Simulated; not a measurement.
# Sn2Ca6B4, PBE: a self-consistent calculation at fixed positions

Program: an electronic-structure code (development build), plane waves with its own PAW datasets. The cell is a known structure type with other elements put in, then strained and with its atoms displaced. It was generated, and needn't be a real material.

## Input

Lengths are in Å, energies in eV and positions fractional. Keys for the starting density, mixing and convergence are left out.

```yaml
crystal:
  lattice:
    - [4.355319, 5.572658, 0.098955]
    - [4.696433, -5.838627, -0.072571]
    - [-0.015534, -0.078741, -5.392193]
  atoms:
    - { symbol: Sn, position: [0.687093, 0.292069, 0.719583] }
    - { symbol: Sn, position: [0.295129, 0.669452, 0.251963] }
    - { symbol: Ca, position: [0.13067, 0.892773, 0.706635] }
    - { symbol: Ca, position: [0.887019, 0.140104, 0.24501] }
    - { symbol: Ca, position: [0.592266, 0.821937, 0.734729] }
    - { symbol: Ca, position: [0.398822, 0.160494, 0.274595] }
    - { symbol: Ca, position: [0.818227, 0.59522, 0.269918] }
    - { symbol: Ca, position: [0.177509, 0.411321, 0.773923] }
    - { symbol: B, position: [0.148517, 0.150259, 0.003362] }
    - { symbol: B, position: [0.875058, 0.87108, 0.482674] }
    - { symbol: B, position: [0.846544, 0.831217, 0.974394] }
    - { symbol: B, position: [0.156054, 0.14004, 0.503472] }
kpoints:
  mp_grid: { grid: [3, 3, 4], shift: [0.0, 0.5, 0.5] }
magnetization:
  spin_polarized: false
scf:
  occupations: { method: fermi_dirac }
  lower_state_search: "off"
hamiltonian:
  pseudopotentials: { kind: paw }
  xc: pbe
basis:
  ecutwfc: 420
```

## Result

- Free energy: -23562.0170 eV per cell, -1963.5014 eV per atom (its zero depends on the PAW datasets)
- Energy extrapolated to zero smearing: -23561.8443 eV per cell
- Valence electrons: 100
- k-points at the start of the run: 18
- Spin: not polarised

Electrons near each atom are the smooth valence density's integral over a sphere (radii in Å: Sn 1.40, Ca 1.40, B 1.15). The spheres may overlap, only waves up to 11 Å⁻¹ are summed, and the values aren't ionic charges.

| Atom | Electrons |
|---|---|
| Sn 1 | 12.19 |
| Sn 2 | 12.18 |
| Ca 3 | 9.02 |
| Ca 4 | 8.81 |
| Ca 5 | 8.68 |
| Ca 6 | 8.80 |
| Ca 7 | 8.63 |
| Ca 8 | 8.61 |
| B 9 | 2.53 |
| B 10 | 2.59 |
| B 11 | 2.45 |
| B 12 | 2.67 |

Long-wave Fourier components of the smooth valence density, as its integral over the cell times exp(-iG·r), in electrons:

| h k l | d, Å | Re | Im |
|---|---|---|---|
| 0 1 0 | 7.295 | 3.45 | -1.64 |
| 1 0 0 | 6.885 | 3.97 | -1.78 |
| 1 -1 0 | 5.696 | -3.20 | 0.63 |
| 0 0 1 | 5.390 | -6.13 | -0.35 |
| 1 1 0 | 4.520 | 7.66 | 0.38 |
| 0 1 1 | 4.363 | 1.96 | 2.36 |
| 0 1 -1 | 4.308 | -6.91 | -2.56 |
| 1 0 -1 | 4.293 | 6.22 | 0.48 |
| 1 0 1 | 4.197 | -4.23 | -3.11 |
| 1 -1 -1 | 3.975 | 1.42 | 5.62 |
| 1 -1 1 | 3.858 | 0.94 | 5.35 |
| 0 2 0 | 3.648 | -16.8 | -4.54 |
| 1 -2 0 | 3.578 | 15.5 | -6.11 |
| 1 1 -1 | 3.476 | -2.33 | 0.43 |

This state isn't known to be the ground state.
